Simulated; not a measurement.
# Cs4O8, r2SCAN: a self-consistent calculation at fixed positions

Program: an electronic-structure code (development build), plane waves with its own PAW datasets. The cell is strained, with displaced atoms. It was generated, and needn't be a real material.

## Input

Lengths are in Å, energies in eV and positions fractional. Keys for the starting density, mixing and convergence are left out.

```yaml
crystal:
  lattice:
    - [-2.273884, 6.778743, 3.777585]
    - [6.731171, -2.245758, 3.697213]
    - [2.259667, 2.231542, -3.735007]
  atoms:
    - { symbol: Cs, position: [0.988211, 0.004768, 0.018936] }
    - { symbol: Cs, position: [0.992781, 0.505026, 0.52249] }
    - { symbol: Cs, position: [0.502672, 0.995568, 0.494405] }
    - { symbol: Cs, position: [0.508673, 0.514812, 0.994423] }
    - { symbol: O, position: [0.21571, 0.202049, 0.574956] }
    - { symbol: O, position: [0.202751, 0.706227, 0.083606] }
    - { symbol: O, position: [0.712573, 0.211142, 0.063953] }
    - { symbol: O, position: [0.71653, 0.716916, 0.59524] }
    - { symbol: O, position: [0.28798, 0.303592, 0.403905] }
    - { symbol: O, position: [0.281614, 0.781437, 0.911877] }
    - { symbol: O, position: [0.785053, 0.288189, 0.920341] }
    - { symbol: O, position: [0.794743, 0.789985, 0.42443] }
kpoints:
  mp_grid: { grid: [3, 3, 4], shift: [0.5, 0.5, 0.0] }
magnetization:
  spin_polarized: false
scf:
  occupations: { method: fermi_dirac, width: 0.1366 }
  lower_state_search: "off"
hamiltonian:
  pseudopotentials: { kind: paw }
  xc: r2scan
basis:
  ecutwfc: 500
```

## Result

- Free energy: -27279.2436 eV per cell, -2273.2703 eV per atom (its zero depends on the PAW datasets)
- Energy extrapolated to zero smearing: -27278.7218 eV per cell
- Valence electrons: 84
- k-points at the start of the run: 19
- Spin: not polarised

Electrons near each atom are the smooth valence density's integral over a sphere (radii in Å: Cs 1.40, O 0.95). The spheres may overlap, only waves up to 11 Å⁻¹ are summed, and the values aren't ionic charges.

| Atom | Electrons |
|---|---|
| Cs 1 | 6.69 |
| Cs 2 | 6.69 |
| Cs 3 | 6.68 |
| Cs 4 | 6.68 |
| O 5 | 5.83 |
| O 6 | 6.04 |
| O 7 | 6.48 |
| O 8 | 6.10 |
| O 9 | 5.83 |
| O 10 | 6.05 |
| O 11 | 6.48 |
| O 12 | 6.10 |

Long-wave Fourier components of the smooth valence density, as its integral over the cell times exp(-iG·r), in electrons:

| h k l | d, Å | Re | Im |
|---|---|---|---|
| 1 0 0 | 7.748 | 0.74 | 1.27 |
| 0 1 0 | 7.676 | -0.35 | 1.23 |
| 1 -1 0 | 6.374 | 0.12 | 0.48 |
| 1 1 0 | 4.842 | 0.12 | 1.02 |
| 0 0 1 | 4.839 | 0.32 | 0.68 |
| 1 0 -1 | 4.373 | 1.37 | 1.08 |
| 0 1 -1 | 4.342 | 0.32 | 0.53 |
| 2 -1 0 | 3.905 | -0.08 | -0.30 |
| 0 1 1 | 3.883 | -1.37 | -1.36 |
| 1 0 1 | 3.880 | -1.39 | 0.51 |
| 1 -2 0 | 3.877 | 0.16 | 0.39 |
| 2 0 0 | 3.874 | -17.4 | 0.27 |
| 1 -1 -1 | 3.866 | -17.1 | 2.19 |
| 1 -1 1 | 3.842 | -16.1 | -0.69 |

This state isn't known to be the ground state.
